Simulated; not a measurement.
# SLu, PBEsol: a self-consistent calculation at fixed positions

Program: an electronic-structure code (development build), plane waves with its own PAW datasets. The cell matches entry 1538174 of the Crystallography Open Database, at 1.039 times its volume per atom.

## Input

Lengths are in Å, energies in eV and positions fractional. Keys for the starting density, mixing and convergence are left out.

```yaml
crystal:
  lattice:
    - [0.0, 2.69558, 2.69558]
    - [2.69558, 0.0, 2.69558]
    - [2.69558, 2.69558, 0.0]
  atoms:
    - { symbol: S, position: [0.5, 0.5, 0.5] }
    - { symbol: Lu, position: [0.0, 0.0, 0.0] }
kpoints:
  mp_grid: { grid: [6, 6, 6], shift: [0.0, 0.0, 0.0] }
magnetization:
  spin_polarized: false
scf:
  occupations: { method: fermi_dirac }
  lower_state_search: "off"
hamiltonian:
  pseudopotentials: { kind: paw }
  xc: pbesol
basis:
  ecutwfc: 420
```

## Result

- Free energy: -15500.2887 eV per cell, -7750.1443 eV per atom (its zero depends on the PAW datasets)
- Energy extrapolated to zero smearing: -15500.2807 eV per cell
- Valence electrons: 31
- k-points at the start of the run: 16
- Spin: not polarised

Electrons near each atom are the smooth valence density's integral over a sphere (radii in Å: S 1.32, Lu 1.40). The spheres may overlap, only waves up to 11 Å⁻¹ are summed, and the values aren't ionic charges.

| Atom | Electrons |
|---|---|
| S 1 | 5.54 |
| Lu 2 | 23.02 |

Long-wave Fourier components of the smooth valence density, as its integral over the cell times exp(-iG·r), in electrons:

| h k l | d, Å | Re | Im |
|---|---|---|---|
| 0 0 1 | 3.113 | 14.8 | 0.00 |
| 0 1 0 | 3.113 | 14.8 | 0.00 |
| 1 0 0 | 3.113 | 14.8 | 0.00 |
| 1 1 1 | 3.113 | 14.8 | 0.00 |
| 0 1 1 | 2.696 | 18.2 | 0.00 |
| 1 0 1 | 2.696 | 18.2 | 0.00 |
| 1 1 0 | 2.696 | 18.2 | 0.00 |
| 0 1 -1 | 1.906 | 12.5 | 0.00 |
| 1 0 -1 | 1.906 | 12.5 | 0.00 |
| 1 1 2 | 1.906 | 12.5 | 0.00 |
| 1 2 1 | 1.906 | 12.5 | 0.00 |
| 1 -1 0 | 1.906 | 12.5 | 0.00 |
| 2 1 1 | 1.906 | 12.5 | 0.00 |
| 0 1 2 | 1.625 | 9.61 | 0.00 |

This state isn't known to be the ground state.
